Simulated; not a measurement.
# Ni4K4, a composed functional: a self-consistent calculation at fixed positions

Program: an electronic-structure code (development build), plane waves with its own PAW datasets. The cell is a known structure type with other elements put in, at an estimated volume. It was generated, and needn't be a real material.

## Input

Lengths are in Å, energies in eV and positions fractional. Keys for the starting density, mixing and convergence are left out.

```yaml
crystal:
  lattice:
    - [6.090803, 0.0, 0.0]
    - [-0.304124, 6.240523, 0.0]
    - [-1.342176, -1.874895, 6.104224]
  atoms:
    - { symbol: Ni, position: [0.198, 0.101, 0.286] }
    - { symbol: Ni, position: [0.802, 0.899, 0.714] }
    - { symbol: K, position: [0.675, 0.794, 0.166] }
    - { symbol: K, position: [0.325, 0.206, 0.834] }
    - { symbol: Ni, position: [0.877, 0.303, 0.049] }
    - { symbol: Ni, position: [0.123, 0.697, 0.951] }
    - { symbol: K, position: [0.281, 0.653, 0.489] }
    - { symbol: K, position: [0.719, 0.347, 0.511] }
kpoints:
  mp_grid: { grid: [2, 2, 2], shift: [0, 0, 0] }
magnetization:
  spin_polarized: false
scf:
  occupations: { method: fermi_dirac }
hamiltonian:
  pseudopotentials: { kind: paw }
  xc:
    exchange: pbe
    correlation: pbe
    exx: { coeff: 0.111, omega: 0.153 }
basis:
  ecutwfc: 420
```

## Result

The hybrid ran on the mesh above. Its free energy and density were then corrected to a 3×3×3 mesh, by adding the change that a PBE run showed between the two meshes.

- Free energy: -29500.3353 eV per cell, -3687.5419 eV per atom (its zero depends on the PAW datasets)
- Valence electrons: 108
- k-points at the start of the run: 8
- Spin: not polarised

Electrons near each atom are the smooth valence density's integral over a sphere (radii in Å: Ni 1.38, K 1.40). The spheres may overlap, only waves up to 11 Å⁻¹ are summed, and the values aren't ionic charges.

| Atom | Electrons |
|---|---|
| Ni 1 | 17.15 |
| Ni 2 | 17.15 |
| K 3 | 7.85 |
| K 4 | 7.85 |
| Ni 5 | 17.13 |
| Ni 6 | 17.13 |
| K 7 | 7.86 |
| K 8 | 7.86 |

Long-wave Fourier components of the smooth valence density, as its integral over the cell times exp(-iG·r), in electrons:

| h k l | d, Å | Re | Im |
|---|---|---|---|
| 0 0 1 | 6.104 | 17.1 | 0.00 |
| 0 1 0 | 5.965 | 11.6 | 0.00 |
| 1 0 0 | 5.923 | 25.1 | 0.00 |
| 0 1 -1 | 5.076 | 9.58 | 0.00 |
| 1 0 -1 | 4.839 | 32.4 | 0.00 |
| 1 -1 0 | 4.461 | -1.81 | 0.00 |
| 1 1 -1 | 4.047 | 35.6 | 0.00 |
| 1 1 0 | 3.985 | 2.79 | 0.00 |
| 1 0 1 | 3.836 | 4.95 | 0.00 |
| 0 1 1 | 3.751 | -21.7 | 0.00 |
| 1 -1 1 | 3.686 | -23.4 | 0.00 |
| 1 -1 -1 | 3.523 | -13.1 | 0.00 |
| 0 1 -2 | 3.113 | -34.4 | 0.00 |
| 0 2 -1 | 3.057 | -6.92 | 0.00 |

This state isn't known to be the ground state.
